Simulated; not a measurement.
# Ni3CoPr2, r2SCAN: a self-consistent calculation at fixed positions

Program: an electronic-structure code (development build), plane waves with its own PAW datasets. The cell is a crystal's, with a point defect. It was generated, and needn't be a real material.

## Input

Lengths are in Å, energies in eV and positions fractional. Keys for the starting density, mixing and convergence are left out.

```yaml
crystal:
  lattice:
    - [-0.124657, 3.709865, 3.663996]
    - [3.709345, -0.074591, 3.61393]
    - [3.64989, 3.600343, -0.015135]
  atoms:
    - { symbol: Ni, position: [0.644382, 0.590721, 0.641355] }
    - { symbol: Ni, position: [0.133524, 0.63597, 0.63183] }
    - { symbol: Co, position: [0.627239, 0.638354, 0.112709] }
    - { symbol: Ni, position: [0.621588, 0.118775, 0.624402] }
    - { symbol: Pr, position: [0.007985, 0.988315, 0.00868] }
    - { symbol: Pr, position: [0.266851, 0.238691, 0.240665] }
kpoints:
  mp_grid: { grid: [4, 4, 4], shift: [0.5, 0.5, 0.0] }
magnetization:
  spin_polarized: false
scf:
  occupations: { method: gaussian, width: 0.0793 }
  lower_state_search: standard
hamiltonian:
  pseudopotentials: { kind: paw }
  xc: r2scan
basis:
  ecutwfc: 500
```

## Result

- Free energy: -36563.0992 eV per cell, -6093.8499 eV per atom (its zero depends on the PAW datasets)
- Energy extrapolated to zero smearing: -36563.0560 eV per cell
- Valence electrons: 97
- k-points at the start of the run: 32
- Spin: not polarised

Electrons near each atom are the smooth valence density's integral over a sphere (radii in Å: Ni 1.38, Co 1.39, Pr 1.40). The spheres may overlap, only waves up to 11 Å⁻¹ are summed, and the values aren't ionic charges.

| Atom | Electrons |
|---|---|
| Ni 1 | 17.65 |
| Ni 2 | 17.63 |
| Co 3 | 16.63 |
| Ni 4 | 17.63 |
| Pr 5 | 10.59 |
| Pr 6 | 10.59 |

Long-wave Fourier components of the smooth valence density, as its integral over the cell times exp(-iG·r), in electrons:

| h k l | d, Å | Re | Im |
|---|---|---|---|
| 1 0 0 | 4.372 | -13.2 | 13.2 |
| 0 1 0 | 4.294 | -12.5 | 13.1 |
| 0 0 1 | 4.205 | -11.6 | 16.4 |
| 1 1 1 | 4.183 | -14.3 | -11.9 |
| 0 1 1 | 3.738 | -0.47 | -1.66 |
| 1 0 1 | 3.689 | -2.42 | -1.16 |
| 1 1 0 | 3.646 | 0.96 | 1.40 |
| 1 -1 0 | 2.693 | 7.42 | -4.81 |
| 1 0 -1 | 2.633 | 9.93 | 0.47 |
| 2 1 1 | 2.605 | 8.06 | 4.38 |
| 1 2 1 | 2.588 | 7.52 | -7.44 |
| 0 1 -1 | 2.582 | 9.12 | 5.64 |
| 1 1 2 | 2.563 | 9.24 | -0.99 |
| 1 -1 -1 | 2.291 | 18.0 | 21.2 |

This state isn't known to be the ground state.
